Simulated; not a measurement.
# O6F2K6C2, PBE: a self-consistent calculation at fixed positions

Program: an electronic-structure code (development build), plane waves with its own PAW datasets. The cell is strained, with displaced atoms. It was generated, and needn't be a real material.

## Input

Lengths are in Å, energies in eV and positions fractional. Keys for the starting density, mixing and convergence are left out.

```yaml
crystal:
  lattice:
    - [3.859851, 2.338063, 5.798332]
    - [-3.726565, 2.222942, 5.752972]
    - [-0.033055, -3.909221, 5.520205]
  atoms:
    - { symbol: O, position: [0.915248, 0.745221, 0.580443] }
    - { symbol: O, position: [0.576102, 0.928412, 0.741272] }
    - { symbol: O, position: [0.748969, 0.581357, 0.926381] }
    - { symbol: O, position: [0.073945, 0.24661, 0.427451] }
    - { symbol: O, position: [0.427022, 0.081642, 0.245006] }
    - { symbol: O, position: [0.251796, 0.427103, 0.081738] }
    - { symbol: F, position: [0.007047, 0.992668, 0.997714] }
    - { symbol: F, position: [0.508265, 0.49988, 0.492973] }
    - { symbol: K, position: [0.332972, 0.757418, 0.183064] }
    - { symbol: K, position: [0.172139, 0.309114, 0.758932] }
    - { symbol: K, position: [0.741504, 0.195994, 0.30834] }
    - { symbol: K, position: [0.676222, 0.23472, 0.835863] }
    - { symbol: K, position: [0.79955, 0.687029, 0.253157] }
    - { symbol: K, position: [0.271271, 0.791529, 0.682215] }
    - { symbol: C, position: [0.740138, 0.751339, 0.765015] }
    - { symbol: C, position: [0.247264, 0.267236, 0.245009] }
kpoints:
  mp_grid: { grid: [3, 3, 3], shift: [0.0, 0.5, 0.5] }
magnetization:
  spin_polarized: false
scf:
  occupations: { method: fermi_dirac }
  lower_state_search: "off"
hamiltonian:
  pseudopotentials: { kind: paw }
  xc: pbe
basis:
  ecutwfc: 420
```

## Result

- Free energy: -14759.9977 eV per cell, -922.4999 eV per atom (its zero depends on the PAW datasets)
- Energy extrapolated to zero smearing: -14759.9977 eV per cell
- Valence electrons: 112
- k-points at the start of the run: 14
- Spin: not polarised

Electrons near each atom are the smooth valence density's integral over a sphere (radii in Å: O 0.95, F 0.96, K 1.40, C 1.06). The spheres may overlap, only waves up to 11 Å⁻¹ are summed, and the values aren't ionic charges.

| Atom | Electrons |
|---|---|
| O 1 | 5.90 |
| O 2 | 5.93 |
| O 3 | 6.12 |
| O 4 | 5.90 |
| O 5 | 5.83 |
| O 6 | 6.16 |
| F 7 | 6.70 |
| F 8 | 6.72 |
| K 9 | 7.88 |
| K 10 | 7.85 |
| K 11 | 7.88 |
| K 12 | 7.88 |
| K 13 | 7.86 |
| K 14 | 7.87 |
| C 15 | 6.26 |
| C 16 | 6.16 |

Long-wave Fourier components of the smooth valence density, as the integral over the cell of the density times exp(-iG·r), in electrons:

| h k l | d, Å | Re | Im |
|---|---|---|---|
| 1 0 0 | 6.221 | -3.06 | 1.29 |
| 0 1 0 | 6.035 | -0.32 | 0.43 |
| 1 1 1 | 5.676 | -0.52 | 0.23 |
| 0 0 1 | 5.662 | 1.46 | -0.84 |
| 1 1 0 | 5.197 | -3.46 | -1.41 |
| 0 1 1 | 5.070 | -2.38 | -0.03 |
| 1 0 1 | 5.026 | -1.69 | 1.37 |
| 1 -1 0 | 3.792 | 6.45 | 1.72 |
| 1 0 -1 | 3.664 | 5.83 | -1.56 |
| 2 1 1 | 3.655 | 27.8 | -1.73 |
| 1 2 1 | 3.595 | 26.1 | -2.09 |
| 0 1 -1 | 3.572 | 8.31 | -1.57 |
| 1 1 2 | 3.382 | 25.8 | 1.08 |
| 2 1 0 | 3.190 | -9.15 | -1.36 |

This state isn't known to be the ground state.
